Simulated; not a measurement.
# Sn8Au4, a composed functional: a self-consistent calculation at fixed positions

Program: an electronic-structure code (development build), plane waves with its own PAW datasets. The cell is a known structure type with other elements put in, at an estimated volume. It was generated, and needn't be a real material.

## Input

Lengths are in Å, energies in eV and positions fractional. Keys for the starting density, mixing and convergence are left out.

```yaml
crystal:
  lattice:
    - [7.919633, 0.0, 0.0]
    - [0.0, 4.635339, 0.0]
    - [0.0, 0.0, 9.543523]
  atoms:
    - { symbol: Sn, position: [0.845, 0.25, 0.074] }
    - { symbol: Sn, position: [0.655, 0.75, 0.574] }
    - { symbol: Sn, position: [0.345, 0.25, 0.426] }
    - { symbol: Sn, position: [0.155, 0.75, 0.926] }
    - { symbol: Sn, position: [0.978, 0.25, 0.676] }
    - { symbol: Sn, position: [0.522, 0.75, 0.176] }
    - { symbol: Sn, position: [0.478, 0.25, 0.824] }
    - { symbol: Sn, position: [0.022, 0.75, 0.324] }
    - { symbol: Au, position: [0.245, 0.25, 0.107] }
    - { symbol: Au, position: [0.255, 0.75, 0.607] }
    - { symbol: Au, position: [0.745, 0.25, 0.393] }
    - { symbol: Au, position: [0.755, 0.75, 0.893] }
kpoints:
  mp_grid: { grid: [3, 4, 2], shift: [0.5, 0.0, 0.0] }
magnetization:
  spin_polarized: false
scf:
  occupations: { method: fermi_dirac }
  lower_state_search: "off"
hamiltonian:
  pseudopotentials: { kind: paw }
  xc: { exchange: { rpw86: 0.88, slater: 0.12 }, correlation: pbe }
basis:
  ecutwfc: 420
```

## Result

- Free energy: -101043.9594 eV per cell, -8420.3300 eV per atom (its zero depends on the PAW datasets)
- Energy extrapolated to zero smearing: -101043.8782 eV per cell
- Valence electrons: 188
- k-points at the start of the run: 12
- Spin: not polarised

Electrons near each atom are the smooth valence density's integral over a sphere (radii in Å: Sn 1.40, Au 1.40). The spheres may overlap, only waves up to 11 Å⁻¹ are summed, and the values aren't ionic charges.

| Atom | Electrons |
|---|---|
| Sn 1 | 12.06 |
| Sn 2 | 12.06 |
| Sn 3 | 12.06 |
| Sn 4 | 12.06 |
| Sn 5 | 11.98 |
| Sn 6 | 11.98 |
| Sn 7 | 11.98 |
| Sn 8 | 11.98 |
| Au 9 | 17.69 |
| Au 10 | 17.69 |
| Au 11 | 17.69 |
| Au 12 | 17.69 |

Long-wave Fourier components of the smooth valence density, as its integral over the cell times exp(-iG·r), in electrons:

| h k l | d, Å | Re | Im |
|---|---|---|---|
| 1 0 1 | 6.095 | 4.46 | 0.00 |
| 1 0 -1 | 6.095 | 4.46 | 0.00 |
| 0 0 2 | 4.772 | 14.0 | 0.00 |
| 0 1 1 | 4.170 | -18.4 | 0.00 |
| 0 1 -1 | 4.170 | 18.4 | 0.00 |
| 1 0 2 | 4.087 | -25.3 | 0.00 |
| 1 0 -2 | 4.087 | 25.3 | 0.00 |
| 2 0 0 | 3.960 | -33.4 | 0.00 |
| 1 1 1 | 3.689 | -17.1 | 0.00 |
| 1 1 -1 | 3.689 | -17.1 | 0.00 |
| 1 -1 1 | 3.689 | 17.1 | 0.00 |
| 1 -1 -1 | 3.689 | 17.1 | 0.00 |
| 2 0 1 | 3.658 | 4.39 | 0.00 |
| 2 0 -1 | 3.658 | -4.39 | 0.00 |

This state isn't known to be the ground state.
